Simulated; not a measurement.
# YO6Ba2Nb, r2SCAN: a self-consistent calculation at fixed positions

Program: an electronic-structure code (development build), plane waves with its own PAW datasets. The cell matches entry 1528502 of the Crystallography Open Database, at 1.002 times its volume per atom.

## Input

Lengths are in Å, energies in eV and positions fractional. Keys for the starting density, mixing and convergence are left out.

```yaml
crystal:
  lattice:
    - [0.0, 4.218676, 4.218676]
    - [4.218676, 0.0, 4.218676]
    - [4.218676, 4.218676, 0.0]
  atoms:
    - { symbol: "Y", position: [0.0, 0.0, 0.0] }
    - { symbol: O, position: [0.7335, 0.2665, 0.2665] }
    - { symbol: O, position: [0.2665, 0.7335, 0.2665] }
    - { symbol: O, position: [0.2665, 0.7335, 0.7335] }
    - { symbol: O, position: [0.7335, 0.2665, 0.7335] }
    - { symbol: O, position: [0.2665, 0.2665, 0.7335] }
    - { symbol: O, position: [0.7335, 0.7335, 0.2665] }
    - { symbol: Ba, position: [0.25, 0.25, 0.25] }
    - { symbol: Ba, position: [0.75, 0.75, 0.75] }
    - { symbol: Nb, position: [0.5, 0.5, 0.5] }
kpoints:
  mp_grid: { grid: [4, 4, 4], shift: [0.0, 0.0, 0.0] }
magnetization:
  spin_polarized: false
scf:
  occupations: { method: fermi_dirac, width: 0.0116 }
  lower_state_search: "off"
hamiltonian:
  pseudopotentials: { kind: paw }
  xc: r2scan
basis:
  ecutwfc: 500
```

## Result

- Free energy: -23782.0810 eV per cell, -2378.2081 eV per atom (its zero depends on the PAW datasets)
- Energy extrapolated to zero smearing: -23782.0810 eV per cell
- Valence electrons: 80
- k-points at the start of the run: 8
- Spin: not polarised

Electrons near each atom are the smooth valence density's integral over a sphere (radii in Å: Y 1.40, O 0.95, Ba 1.40, Nb 1.40). The spheres may overlap, only waves up to 11 Å⁻¹ are summed, and the values aren't ionic charges.

| Atom | Electrons |
|---|---|
| Y 1 | 9.11 |
| O 2 | 5.77 |
| O 3 | 5.77 |
| O 4 | 5.77 |
| O 5 | 5.77 |
| O 6 | 5.77 |
| O 7 | 5.77 |
| Ba 8 | 7.35 |
| Ba 9 | 7.35 |
| Nb 10 | 12.16 |

Long-wave Fourier components of the smooth valence density, as its integral over the cell times exp(-iG·r), in electrons:

| h k l | d, Å | Re | Im |
|---|---|---|---|
| 0 0 1 | 4.871 | -5.16 | 0.00 |
| 0 1 0 | 4.871 | -5.16 | 0.00 |
| 1 0 0 | 4.871 | -5.16 | 0.00 |
| 1 1 1 | 4.871 | -5.16 | 0.00 |
| 0 1 1 | 4.219 | 15.9 | 0.00 |
| 1 0 1 | 4.219 | 15.9 | 0.00 |
| 1 1 0 | 4.219 | 15.9 | 0.00 |
| 0 1 -1 | 2.983 | 9.80 | 0.00 |
| 1 0 -1 | 2.983 | 9.80 | 0.00 |
| 1 1 2 | 2.983 | 9.80 | 0.00 |
| 1 2 1 | 2.983 | 9.80 | 0.00 |
| 1 -1 0 | 2.983 | 9.80 | 0.00 |
| 2 1 1 | 2.983 | 9.80 | 0.00 |
| 1 1 -1 | 2.544 | -0.30 | 0.00 |

This state isn't known to be the ground state.
